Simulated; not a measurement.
# Co2As2Se2, r2SCAN0: a self-consistent calculation at fixed positions

Program: an electronic-structure code (development build), plane waves with its own PAW datasets. The cell is a known structure type with other elements put in, then strained and with its atoms displaced. It was generated, and needn't be a real material.

## Input

Lengths are in Å, energies in eV and positions fractional. Keys for the starting density, mixing and convergence are left out.

```yaml
crystal:
  lattice:
    - [4.646671, 0.001247, -0.000925]
    - [0.001498, 5.586721, -0.003198]
    - [-0.000685, -0.001972, 3.446077]
  atoms:
    - { symbol: Co, position: [0.310202, 0.02129, 0.967497], spin: 3.0 }
    - { symbol: Co, position: [0.755217, 0.450148, 0.520289], spin: -3.0 }
    - { symbol: As, position: [0.055804, 0.363249, 0.031967] }
    - { symbol: As, position: [0.953334, 0.850151, 0.487558] }
    - { symbol: Se, position: [0.468602, 0.676963, 0.984897] }
    - { symbol: Se, position: [0.483537, 0.184755, 0.488919] }
kpoints:
  mp_grid: { grid: [4, 3, 5], shift: [0, 0, 0] }
magnetization:
  spin_polarized: true
scf:
  occupations: { method: fermi_dirac }
hamiltonian:
  pseudopotentials: { kind: paw }
  xc: r2scan0
basis:
  ecutwfc: 500
```

## Result

- Free energy: -30937.0748 eV per cell, -5156.1791 eV per atom (its zero depends on the PAW datasets)
- Energy extrapolated to zero smearing: -30937.0679 eV per cell
- Valence electrons: 96
- k-points at the start of the run: 31
- Spin: collinear
- Total spin moment of the cell: about -0.6 μB

Electrons near each atom are the smooth valence density's integral over a sphere (radii in Å: Co 1.39, As 1.40, Se 1.40). The spheres may overlap, only waves up to 11 Å⁻¹ are summed, and the values aren't ionic charges. The spin moments are the program's own, from other spheres that don't overlap.

| Atom | Electrons | Spin moment, μB |
|---|---|---|
| Co 1 | 18.05 | -0.35 |
| Co 2 | 17.77 | -0.77 |
| As 3 | 14.39 | 0.11 |
| As 4 | 13.98 | 0.17 |
| Se 5 | 15.40 | 0.03 |
| Se 6 | 16.06 | -0.01 |

Long-wave Fourier components of the smooth valence density, as the integral over the cell of the density times exp(-iG·r), in electrons:

| h k l | d, Å | Re | Im |
|---|---|---|---|
| 0 1 0 | 5.587 | -0.84 | -6.46 |
| 1 0 0 | 4.647 | -7.81 | -3.58 |
| 1 1 0 | 3.573 | -7.50 | -19.1 |
| 1 -1 0 | 3.571 | -3.63 | -22.3 |
| 0 0 1 | 3.446 | -0.37 | 1.77 |
| 0 1 -1 | 2.934 | 4.55 | 5.15 |
| 0 1 1 | 2.932 | 1.36 | 7.36 |
| 0 2 0 | 2.793 | 4.05 | 6.67 |
| 1 0 -1 | 2.768 | -5.43 | -26.4 |
| 1 0 1 | 2.767 | -4.50 | -33.6 |
| 1 1 -1 | 2.482 | -13.0 | -28.3 |
| 1 -1 1 | 2.480 | -0.12 | 30.5 |
| 1 -1 -1 | 2.479 | -6.79 | 31.6 |
| 1 1 1 | 2.479 | -4.05 | -25.4 |

This state isn't known to be the ground state.
